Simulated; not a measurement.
# Au2Rb2Se2, PBE: a self-consistent calculation at fixed positions

Program: an electronic-structure code (development build), plane waves with its own PAW datasets. The cell is strained, with displaced atoms. It was generated, and needn't be a real material.

## Input

Lengths are in Å, energies in eV and positions fractional. Keys for the starting density, mixing and convergence are left out.

```yaml
crystal:
  lattice:
    - [3.32691, 4.069022, 0.013164]
    - [3.330047, -4.071576, 0.004455]
    - [-0.01752, -0.007049, -6.581252]
  atoms:
    - { symbol: Au, position: [0.021265, 0.017964, 0.949582] }
    - { symbol: Au, position: [0.981116, 0.989005, 0.530484] }
    - { symbol: Rb, position: [0.357551, 0.652586, 0.741812] }
    - { symbol: Rb, position: [0.63427, 0.309918, 0.219416] }
    - { symbol: Se, position: [0.843685, 0.206069, 0.738866] }
    - { symbol: Se, position: [0.209208, 0.812108, 0.236301] }
kpoints:
  mp_grid: { grid: [4, 4, 3], shift: [0.5, 0.5, 0.0] }
magnetization:
  spin_polarized: false
scf:
  occupations: { method: gaussian, width: 0.0111 }
  lower_state_search: "off"
hamiltonian:
  pseudopotentials: { kind: paw }
  xc: pbe
basis:
  ecutwfc: 420
```

## Result

- Free energy: -43771.8852 eV per cell, -7295.3142 eV per atom (its zero depends on the PAW datasets)
- Energy extrapolated to zero smearing: -43771.8852 eV per cell
- Valence electrons: 88
- k-points at the start of the run: 24
- Spin: not polarised

Electrons near each atom are the smooth valence density's integral over a sphere (radii in Å: Au 1.40, Rb 1.40, Se 1.40). The spheres may overlap, only waves up to 11 Å⁻¹ are summed, and the values aren't ionic charges.

| Atom | Electrons |
|---|---|
| Au 1 | 18.37 |
| Au 2 | 18.38 |
| Rb 3 | 7.49 |
| Rb 4 | 7.49 |
| Se 5 | 16.60 |
| Se 6 | 15.13 |

Long-wave Fourier components of the smooth valence density, as the integral over the cell of the density times exp(-iG·r), in electrons:

| h k l | d, Å | Re | Im |
|---|---|---|---|
| 0 0 1 | 6.581 | 0.73 | 8.61 |
| 0 1 0 | 5.155 | 34.7 | -1.91 |
| 1 0 0 | 5.151 | 34.4 | -2.39 |
| 1 -1 0 | 4.070 | 6.00 | 2.85 |
| 1 0 -1 | 4.067 | 12.9 | -15.5 |
| 0 1 -1 | 4.064 | -15.2 | -6.54 |
| 0 1 1 | 4.053 | 14.1 | 2.74 |
| 1 0 1 | 4.046 | -15.4 | 6.88 |
| 1 -1 -1 | 3.465 | 24.1 | -12.4 |
| 1 -1 1 | 3.458 | -26.1 | 5.93 |
| 1 1 0 | 3.328 | 56.2 | -4.52 |
| 0 0 2 | 3.291 | -10.1 | -3.09 |
| 1 1 -1 | 2.977 | -3.72 | -10.0 |
| 1 1 1 | 2.964 | 4.20 | 1.23 |

This state isn't known to be the ground state.
